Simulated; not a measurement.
# FeTl3, a composed functional: a self-consistent calculation at fixed positions

Program: an electronic-structure code (development build), plane waves with its own PAW datasets. The cell is a known structure type with other elements put in, then strained and with its atoms displaced. It was generated, and needn't be a real material.

## Input

Lengths are in Å, energies in eV and positions fractional. Keys for the starting density, mixing and convergence are left out.

```yaml
crystal:
  lattice:
    - [4.813056, 0.021782, 0.103317]
    - [0.021782, 4.770426, 0.071114]
    - [0.103317, 0.071114, 4.629438]
  atoms:
    - { symbol: Fe, position: [0.951143, 0.972129, 0.0009] }
    - { symbol: Tl, position: [0.007184, 0.432575, 0.447695] }
    - { symbol: Tl, position: [0.472316, 0.955572, 0.618684] }
    - { symbol: Tl, position: [0.570317, 0.553935, 0.070771] }
kpoints:
  mp_grid: { grid: [4, 4, 4], shift: [0.5, 0.5, 0.0] }
magnetization:
  spin_polarized: false
scf:
  occupations: { method: cold, width: 0.0307 }
  lower_state_search: "off"
hamiltonian:
  pseudopotentials: { kind: paw }
  xc: { exchange: { pbe: 0.72, rpbe: 0.28 }, correlation: pbe }
basis:
  ecutwfc: 420
```

## Result

- Free energy: -38822.7815 eV per cell, -9705.6954 eV per atom (its zero depends on the PAW datasets)
- Energy extrapolated to zero smearing: -38822.7809 eV per cell
- Valence electrons: 55
- k-points at the start of the run: 32
- Spin: not polarised

Electrons near each atom are the smooth valence density's integral over a sphere (radii in Å: Fe 1.40, Tl 1.40). The spheres may overlap, only waves up to 11 Å⁻¹ are summed, and the values aren't ionic charges.

| Atom | Electrons |
|---|---|
| Fe 1 | 15.11 |
| Tl 2 | 11.27 |
| Tl 3 | 11.27 |
| Tl 4 | 11.34 |

Long-wave Fourier components of the smooth valence density, as its integral over the cell times exp(-iG·r), in electrons:

| h k l | d, Å | Re | Im |
|---|---|---|---|
| 1 0 0 | 4.809 | 4.44 | 6.28 |
| 0 1 0 | 4.769 | 4.85 | 4.35 |
| 0 0 1 | 4.625 | 6.19 | -0.79 |
| 1 0 1 | 3.409 | 5.75 | 3.33 |
| 1 1 0 | 3.400 | 2.04 | -6.05 |
| 1 -1 0 | 3.373 | 5.12 | 5.14 |
| 0 1 1 | 3.371 | 5.18 | 16.3 |
| 0 1 -1 | 3.271 | 7.83 | -4.38 |
| 1 0 -1 | 3.263 | 1.37 | 12.4 |
| 1 1 1 | 2.810 | 22.9 | 1.38 |
| 1 -1 1 | 2.737 | 26.2 | -7.36 |
| 1 -1 -1 | 2.713 | 25.6 | 2.81 |
| 1 1 -1 | 2.674 | 23.2 | 8.95 |
| 2 0 0 | 2.405 | 21.4 | 3.04 |

This state isn't known to be the ground state.
